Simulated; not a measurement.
# Cd2In4Se8, a composed functional: a self-consistent calculation at fixed positions

Program: an electronic-structure code (development build), plane waves with its own PAW datasets. The cell is a known structure type with other elements put in, at an estimated volume, with no exact symmetry. It was generated, and needn't be a real material.

## Input

Lengths are in Å, energies in eV and positions fractional. Keys for the starting density, mixing and convergence are left out.

```yaml
crystal:
  lattice:
    - [0.03263169, 5.66489549, 5.69875216]
    - [5.51320842, 0.16606296, 5.56532089]
    - [5.65955293, 5.67780873, 0.01971845]
  atoms:
    - { symbol: Cd, position: [0.965404, 0.007881, 0.015627] }
    - { symbol: Cd, position: [0.244385, 0.232578, 0.280954] }
    - { symbol: In, position: [0.616669, 0.627435, 0.617823] }
    - { symbol: In, position: [0.114285, 0.63379, 0.612296] }
    - { symbol: In, position: [0.624096, 0.616437, 0.121103] }
    - { symbol: In, position: [0.621098, 0.107792, 0.638512] }
    - { symbol: Se, position: [0.386383, 0.364888, 0.3974] }
    - { symbol: Se, position: [0.413876, 0.871348, 0.881145] }
    - { symbol: Se, position: [0.364943, 0.408095, 0.846868] }
    - { symbol: Se, position: [0.833767, 0.41048, 0.873064] }
    - { symbol: Se, position: [0.831525, 0.390432, 0.392398] }
    - { symbol: Se, position: [0.844204, 0.867907, 0.876871] }
    - { symbol: Se, position: [0.364786, 0.831643, 0.404927] }
    - { symbol: Se, position: [0.864727, 0.875676, 0.420507] }
kpoints:
  mp_grid: { grid: [3, 3, 3], shift: [0.5, 0.0, 0.5] }
magnetization:
  spin_polarized: false
scf:
  occupations: { method: fermi_dirac }
  lower_state_search: "off"
hamiltonian:
  pseudopotentials: { kind: paw }
  xc: { exchange: slater, correlation: lyp }
basis:
  ecutwfc: 420
```

## Result

- Free energy: -80477.1692 eV per cell, -5748.3692 eV per atom (its zero depends on the PAW datasets)
- Energy extrapolated to zero smearing: -80477.1685 eV per cell
- Valence electrons: 220
- k-points at the start of the run: 14
- Spin: not polarised

Electrons near each atom are the smooth valence density's integral over a sphere (radii in Å: Cd 1.40, In 1.40, Se 1.40). The spheres may overlap, only waves up to 11 Å⁻¹ are summed, and the values aren't ionic charges.

| Atom | Electrons |
|---|---|
| Cd 1 | 18.74 |
| Cd 2 | 18.77 |
| In 3 | 11.54 |
| In 4 | 11.58 |
| In 5 | 11.61 |
| In 6 | 11.67 |
| Se 7 | 15.08 |
| Se 8 | 15.10 |
| Se 9 | 15.00 |
| Se 10 | 15.11 |
| Se 11 | 15.06 |
| Se 12 | 15.08 |
| Se 13 | 15.14 |
| Se 14 | 15.17 |

Long-wave Fourier components of the smooth valence density, as its integral over the cell times exp(-iG·r), in electrons:

| h k l | d, Å | Re | Im |
|---|---|---|---|
| 1 1 1 | 6.542 | -7.05 | -8.16 |
| 0 0 1 | 6.512 | -9.63 | 5.70 |
| 1 0 0 | 6.490 | -8.34 | 11.0 |
| 0 1 0 | 6.287 | -2.91 | 6.25 |
| 1 1 0 | 5.620 | 1.93 | 1.13 |
| 1 0 1 | 5.585 | -4.41 | 5.08 |
| 0 1 1 | 5.567 | -3.14 | -0.49 |
| 2 1 1 | 4.018 | 33.4 | 8.19 |
| 1 1 2 | 4.008 | 32.9 | -4.68 |
| 1 0 -1 | 3.997 | 30.9 | 14.5 |
| 1 2 1 | 3.914 | 31.8 | -12.9 |
| 0 1 -1 | 3.907 | 33.1 | 4.35 |
| 1 -1 0 | 3.880 | 32.6 | 2.70 |
| 2 1 0 | 3.420 | 24.0 | 31.5 |

This state isn't known to be the ground state.
